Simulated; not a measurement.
# Mn2Sb2S4Br2, r2SCAN with spin-orbit coupling: a self-consistent calculation at fixed positions

Program: an electronic-structure code (development build), plane waves with its own PAW datasets. The cell is strained, with displaced atoms. It was generated, and needn't be a real material.

## Input

Lengths are in Å, energies in eV and positions fractional. Keys for the starting density, mixing and convergence are left out.

```yaml
crystal:
  lattice:
    - [0.018251, 3.873626, 0.023212]
    - [6.327225, -1.906791, -0.015094]
    - [0.172606, -0.056974, -9.664975]
  atoms:
    - { symbol: Mn, position: [0.938005, 0.991561, 0.515867] }
    - { symbol: Sb, position: [0.208544, 0.537064, 0.826364] }
    - { symbol: Sb, position: [0.724519, 0.431314, 0.161771] }
    - { symbol: S, position: [0.866372, 0.866235, 0.742495] }
    - { symbol: S, position: [0.079295, 0.18604, 0.243997] }
    - { symbol: Br, position: [0.332953, 0.738827, 0.484866] }
    - { symbol: Br, position: [0.568351, 0.3314, 0.551551] }
    - { symbol: S, position: [0.422494, 0.73285, 0.086703] }
    - { symbol: S, position: [0.631523, 0.285417, 0.925088] }
    - { symbol: Mn, position: [0.048391, 0.988295, 0.013299] }
kpoints:
  mp_grid: { grid: [5, 3, 2], shift: [0.0, 0.5, 0.5] }
magnetization:
  noncollinear: true
  spin_orbit: true
scf:
  occupations: { method: fermi_dirac }
hamiltonian:
  pseudopotentials: { kind: paw_fr }
  xc: r2scan
basis:
  ecutwfc: 500
```

## Result

- Free energy: -29981.5389 eV per cell, -2998.1539 eV per atom (its zero depends on the PAW datasets)
- Energy extrapolated to zero smearing: -29981.3367 eV per cell
- Valence electrons: 98
- k-points at the start of the run: 15
- Spin: spinor wavefunctions, with every site's spin moment under 0.01 μB

Electrons near each atom are the smooth valence density's integral over a sphere (radii in Å: Mn 1.40, Sb 1.40, S 1.32, Br 1.40). The spheres may overlap, only waves up to 11 Å⁻¹ are summed, and the values aren't ionic charges.

| Atom | Electrons |
|---|---|
| Mn 1 | 14.09 |
| Sb 2 | 12.79 |
| Sb 3 | 12.97 |
| S 4 | 5.20 |
| S 5 | 5.28 |
| Br 6 | 6.11 |
| Br 7 | 6.03 |
| S 8 | 5.25 |
| S 9 | 5.37 |
| Mn 10 | 13.95 |

Long-wave Fourier components of the smooth valence density, as its integral over the cell times exp(-iG·r), in electrons:

| h k l | d, Å | Re | Im |
|---|---|---|---|
| 0 0 1 | 9.664 | 10.9 | 1.85 |
| 0 1 0 | 6.335 | 3.38 | -0.66 |
| 0 1 1 | 5.344 | -17.9 | -2.89 |
| 0 1 -1 | 5.254 | -1.66 | -1.77 |
| 0 0 2 | 4.832 | 17.7 | -8.79 |
| 0 1 2 | 3.877 | 24.2 | -0.22 |
| 0 1 -2 | 3.808 | 29.0 | 6.96 |
| 1 0 0 | 3.714 | 17.1 | 1.20 |
| 1 -1 0 | 3.694 | 14.1 | -0.53 |
| 1 0 -1 | 3.474 | -7.98 | -7.07 |
| 1 -1 -1 | 3.470 | 6.64 | -6.23 |
| 1 0 1 | 3.460 | 10.5 | -1.93 |
| 1 -1 1 | 3.431 | -13.8 | -7.82 |
| 0 0 3 | 3.221 | -22.8 | 0.17 |

A later search on this cell and these settings reached a lower state, so the state above isn't the ground state.
